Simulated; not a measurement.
# Al2C2MgN, PBE: a self-consistent calculation at fixed positions

Program: an electronic-structure code (development build), plane waves with its own PAW datasets. The cell is a crystal's, with a point defect. It was generated, and needn't be a real material.

## Input

Lengths are in Å, energies in eV and positions fractional. Keys for the starting density, mixing and convergence are left out.

```yaml
crystal:
  lattice:
    - [3.420494, -0.06343, 0.137201]
    - [-1.765179, 3.195647, -0.14246]
    - [0.236333, -0.146907, 5.853736]
  atoms:
    - { symbol: Al, position: [0.34729, 0.635319, 0.37415] }
    - { symbol: Al, position: [0.703215, 0.328868, 0.616544] }
    - { symbol: C, position: [0.26219, 0.633082, 0.743396] }
    - { symbol: C, position: [0.712163, 0.361562, 0.292188] }
    - { symbol: Mg, position: [0.977457, 0.968944, 0.002958] }
    - { symbol: "N", position: [0.061367, 0.991435, 0.577053] }
kpoints:
  mp_grid: { grid: [6, 6, 3], shift: [0.0, 0.5, 0.5] }
magnetization:
  spin_polarized: false
scf:
  occupations: { method: cold, width: 0.0251 }
  lower_state_search: "off"
hamiltonian:
  pseudopotentials: { kind: paw }
  xc: pbe
basis:
  ecutwfc: 420
```

## Result

- Free energy: -3879.0373 eV per cell, -646.5062 eV per atom (its zero depends on the PAW datasets)
- Energy extrapolated to zero smearing: -3879.0371 eV per cell
- Valence electrons: 29
- k-points at the start of the run: 54
- Spin: not polarised

Electrons near each atom are the smooth valence density's integral over a sphere (radii in Å: Al 1.40, C 1.06, Mg 1.40, N 1.02). The spheres may overlap, only waves up to 11 Å⁻¹ are summed, and the values aren't ionic charges.

| Atom | Electrons |
|---|---|
| Al 1 | 3.06 |
| Al 2 | 3.73 |
| C 3 | 3.75 |
| C 4 | 3.92 |
| Mg 5 | 8.92 |
| N 6 | 4.84 |

Long-wave Fourier components of the smooth valence density, as its integral over the cell times exp(-iG·r), in electrons:

| h k l | d, Å | Re | Im |
|---|---|---|---|
| 0 0 1 | 5.835 | 0.91 | 1.89 |
| 0 1 0 | 3.160 | 6.41 | 1.37 |
| 1 -1 0 | 3.044 | 6.42 | -1.99 |
| 1 0 0 | 2.961 | 9.00 | -0.12 |
| 0 0 2 | 2.917 | 4.53 | -1.94 |
| 0 1 -1 | 2.834 | 7.77 | 0.33 |
| 1 -1 1 | 2.808 | 2.55 | 2.10 |
| 0 1 1 | 2.726 | 1.68 | 2.98 |
| 1 0 1 | 2.692 | 8.76 | 3.12 |
| 1 -1 -1 | 2.601 | 6.98 | 0.30 |
| 1 0 -1 | 2.592 | 0.29 | -0.12 |
| 1 -1 2 | 2.211 | 9.02 | -3.41 |
| 0 1 -2 | 2.195 | 8.27 | 3.74 |
| 1 0 2 | 2.129 | 5.77 | -1.60 |

This state isn't known to be the ground state.
